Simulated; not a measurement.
# HoB2Co3, PBEsol: a self-consistent calculation at fixed positions

Program: an electronic-structure code (development build), plane waves with its own PAW datasets. The cell is a known structure type with other elements put in, at an estimated volume. It was generated, and needn't be a real material.

## Input

Lengths are in Å, energies in eV and positions fractional. Keys for the starting density, mixing and convergence are left out.

```yaml
crystal:
  lattice:
    - [2.532417, 4.386272, 0.0]
    - [-2.532417, 4.386272, 0.0]
    - [0.0, 0.0, 3.063661]
  atoms:
    - { symbol: Ho, position: [0.0, 0.0, 0.0] }
    - { symbol: B, position: [0.3333, 0.3334, 0.0] }
    - { symbol: B, position: [0.6666, 0.6667, 0.0] }
    - { symbol: Co, position: [0.5, 0.5, 0.5] }
    - { symbol: Co, position: [0.5, 0.0, 0.5] }
    - { symbol: Co, position: [0.0, 0.5, 0.5] }
kpoints:
  mp_grid: { grid: [4, 4, 6], shift: [0.0, 0.0, 0.5] }
magnetization:
  spin_polarized: false
scf:
  occupations: { method: methfessel_paxton, width: 0.0517 }
  lower_state_search: "off"
hamiltonian:
  pseudopotentials: { kind: paw }
  xc: pbesol
basis:
  ecutwfc: 420
```

## Result

- Free energy: -26792.3102 eV per cell, -4465.3850 eV per atom (its zero depends on the PAW datasets)
- Energy extrapolated to zero smearing: -26792.3082 eV per cell
- Valence electrons: 78
- k-points at the start of the run: 21
- Spin: not polarised

Electrons near each atom are the smooth valence density's integral over a sphere (radii in Å: Ho 1.40, B 1.15, Co 1.39). The spheres may overlap, only waves up to 11 Å⁻¹ are summed, and the values aren't ionic charges.

| Atom | Electrons |
|---|---|
| Ho 1 | 19.02 |
| B 2 | 2.88 |
| B 3 | 2.88 |
| Co 4 | 17.21 |
| Co 5 | 17.21 |
| Co 6 | 17.21 |

Long-wave Fourier components of the smooth valence density, as its integral over the cell times exp(-iG·r), in electrons:

| h k l | d, Å | Re | Im |
|---|---|---|---|
| 0 0 1 | 3.064 | -21.6 | 0.00 |
| 1 -1 0 | 2.532 | 2.31 | 0.00 |
| 1 2 0 | 2.532 | 2.31 | 0.00 |
| 2 1 0 | 2.532 | 2.31 | 0.00 |
| 0 1 1 | 2.512 | 22.2 | 0.00 |
| 0 1 -1 | 2.512 | 22.2 | 0.00 |
| 1 0 1 | 2.512 | 22.2 | 0.00 |
| 1 0 -1 | 2.512 | 22.2 | 0.00 |
| 1 1 1 | 2.512 | 22.2 | 0.00 |
| 1 1 -1 | 2.512 | 22.2 | 0.00 |
| 0 2 0 | 2.193 | 40.5 | 0.00 |
| 2 0 0 | 2.193 | 40.5 | 0.00 |
| 2 2 0 | 2.193 | 40.5 | 0.00 |
| 1 -1 1 | 1.952 | 19.2 | 0.00 |

This state isn't known to be the ground state.
